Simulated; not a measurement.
# Sr2V2O6, r2SCAN +U: a self-consistent calculation at fixed positions

Program: an electronic-structure code (development build), plane waves with its own PAW datasets. The cell matches entry 1512117 of the Crystallography Open Database, at 1.042 times its volume per atom.

## Input

Lengths are in Å, energies in eV and positions fractional. Keys for the starting density, mixing and convergence are left out.

```yaml
crystal:
  lattice:
    - [3.89390243, 0.0, 0.0]
    - [0.0, 7.78780486, 0.0]
    - [0.0, 0.0, 3.89390243]
  atoms:
    - { symbol: Sr, position: [0.5, 0.25, 0.5] }
    - { symbol: Sr, position: [0.5, 0.75, 0.5] }
    - { symbol: V, position: [0.0, 0.0, 0.0] }
    - { symbol: V, position: [0.0, 0.5, 0.0] }
    - { symbol: O, position: [0.5, 0.0, 0.0] }
    - { symbol: O, position: [0.5, 0.5, 0.0] }
    - { symbol: O, position: [0.0, 0.25, 0.0] }
    - { symbol: O, position: [0.0, 0.75, 0.0] }
    - { symbol: O, position: [0.0, 0.0, 0.5] }
    - { symbol: O, position: [0.0, 0.5, 0.5] }
kpoints:
  mp_grid: { grid: [5, 3, 5], shift: [0.0, 0.0, 0.0] }
magnetization:
  spin_polarized: true
scf:
  occupations: { method: fermi_dirac, width: 0.0818 }
hamiltonian:
  pseudopotentials: { kind: paw }
  xc: r2scan
  hubbard:
    projectors: all-electron-ortho-atomic
    sites: [{ species: V, l: d, u_eff: 5.42 }]
basis:
  ecutwfc: 500
```

## Result

- Free energy: -16361.3073 eV per cell, -1636.1307 eV per atom (its zero depends on the PAW datasets)
- Energy extrapolated to zero smearing: -16361.3072 eV per cell
- Valence electrons: 82
- k-points at the start of the run: 38 (the crystal's symmetry wasn't imposed)
- Spin: collinear
- Total spin moment of the cell: about 2.0 μB

Electrons near each atom are the smooth valence density's integral over a sphere (radii in Å: Sr 1.40, V 1.40, O 0.95). The spheres may overlap, only waves up to 11 Å⁻¹ are summed, and the values aren't ionic charges. The spin moments are the program's own, from other spheres that don't overlap.

| Atom | Electrons | Spin moment, μB |
|---|---|---|
| Sr 1 | 8.05 | 0.00 |
| Sr 2 | 8.05 | 0.00 |
| V 3 | 13.05 | 0.88 |
| V 4 | 13.05 | 0.88 |
| O 5 | 5.78 | -0.04 |
| O 6 | 5.78 | -0.04 |
| O 7 | 5.78 | -0.02 |
| O 8 | 5.78 | -0.02 |
| O 9 | 5.78 | -0.04 |
| O 10 | 5.78 | -0.04 |

Long-wave Fourier components of the smooth valence density, as its integral over the cell times exp(-iG·r), in electrons:

| h k l | d, Å | Re | Im |
|---|---|---|---|
| 0 0 1 | 3.894 | 17.2 | 0.00 |
| 0 2 0 | 3.894 | 17.0 | 0.00 |
| 1 0 0 | 3.894 | 17.2 | 0.00 |
| 0 2 1 | 2.753 | 14.8 | 0.00 |
| 0 2 -1 | 2.753 | 14.8 | 0.00 |
| 1 0 1 | 2.753 | 14.9 | 0.00 |
| 1 0 -1 | 2.753 | 14.9 | 0.00 |
| 1 2 0 | 2.753 | 14.8 | 0.00 |
| 1 -2 0 | 2.753 | 14.8 | 0.00 |
| 1 1 1 | 2.596 | -0.12 | 0.00 |
| 1 1 -1 | 2.596 | 0.12 | 0.00 |
| 1 -1 1 | 2.596 | -0.12 | 0.00 |
| 1 -1 -1 | 2.596 | 0.12 | 0.00 |
| 1 2 1 | 2.248 | -14.6 | 0.00 |

This state isn't known to be the ground state.
